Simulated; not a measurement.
# Al2C2MgN, PBE0: a self-consistent calculation at fixed positions

Program: an electronic-structure code (development build), plane waves with its own PAW datasets. The cell is a crystal's, with a point defect. It was generated, and needn't be a real material.

## Input

Lengths are in Å, energies in eV and positions fractional. Keys for the starting density, mixing and convergence are left out.

```yaml
crystal:
  lattice:
    - [3.420494, -0.06343, 0.137201]
    - [-1.765179, 3.195647, -0.14246]
    - [0.236333, -0.146907, 5.853736]
  atoms:
    - { symbol: Al, position: [0.34729, 0.635319, 0.37415] }
    - { symbol: Al, position: [0.703215, 0.328868, 0.616544] }
    - { symbol: C, position: [0.26219, 0.633082, 0.743396] }
    - { symbol: C, position: [0.712163, 0.361562, 0.292188] }
    - { symbol: Mg, position: [0.977457, 0.968944, 0.002958] }
    - { symbol: "N", position: [0.061367, 0.991435, 0.577053] }
kpoints:
  mp_grid: { grid: [4, 4, 2], shift: [0, 0, 0] }
magnetization:
  spin_polarized: false
scf:
  occupations: { method: cold, width: 0.0251 }
hamiltonian:
  pseudopotentials: { kind: paw }
  xc: pbe0
basis:
  ecutwfc: 420
```

## Result

The hybrid ran on the mesh above. Its free energy and density were then corrected to a 6×6×3 mesh, by adding the change that a PBE run showed between the two meshes.

- Free energy: -3879.9015 eV per cell, -646.6502 eV per atom (its zero depends on the PAW datasets)
- Valence electrons: 29
- k-points at the start of the run: 20
- Spin: not polarised

Electrons near each atom are the smooth valence density's integral over a sphere (radii in Å: Al 1.40, C 1.06, Mg 1.40, N 1.02). The spheres may overlap, only waves up to 11 Å⁻¹ are summed, and the values aren't ionic charges.

| Atom | Electrons |
|---|---|
| Al 1 | 3.05 |
| Al 2 | 3.74 |
| C 3 | 3.74 |
| C 4 | 3.93 |
| Mg 5 | 8.91 |
| N 6 | 4.85 |

Long-wave Fourier components of the smooth valence density, as its integral over the cell times exp(-iG·r), in electrons:

| h k l | d, Å | Re | Im |
|---|---|---|---|
| 0 0 1 | 5.835 | 0.90 | 1.87 |
| 0 1 0 | 3.160 | 6.42 | 1.37 |
| 1 -1 0 | 3.044 | 6.41 | -2.01 |
| 1 0 0 | 2.961 | 9.03 | -0.10 |
| 0 0 2 | 2.917 | 4.53 | -1.95 |
| 0 1 -1 | 2.834 | 7.78 | 0.33 |
| 1 -1 1 | 2.808 | 2.51 | 2.12 |
| 0 1 1 | 2.726 | 1.66 | 2.99 |
| 1 0 1 | 2.692 | 8.76 | 3.14 |
| 1 -1 -1 | 2.601 | 6.98 | 0.30 |
| 1 0 -1 | 2.592 | 0.30 | -0.13 |
| 1 -1 2 | 2.211 | 9.01 | -3.41 |
| 0 1 -2 | 2.195 | 8.26 | 3.74 |
| 1 0 2 | 2.129 | 5.75 | -1.60 |

This state isn't known to be the ground state.
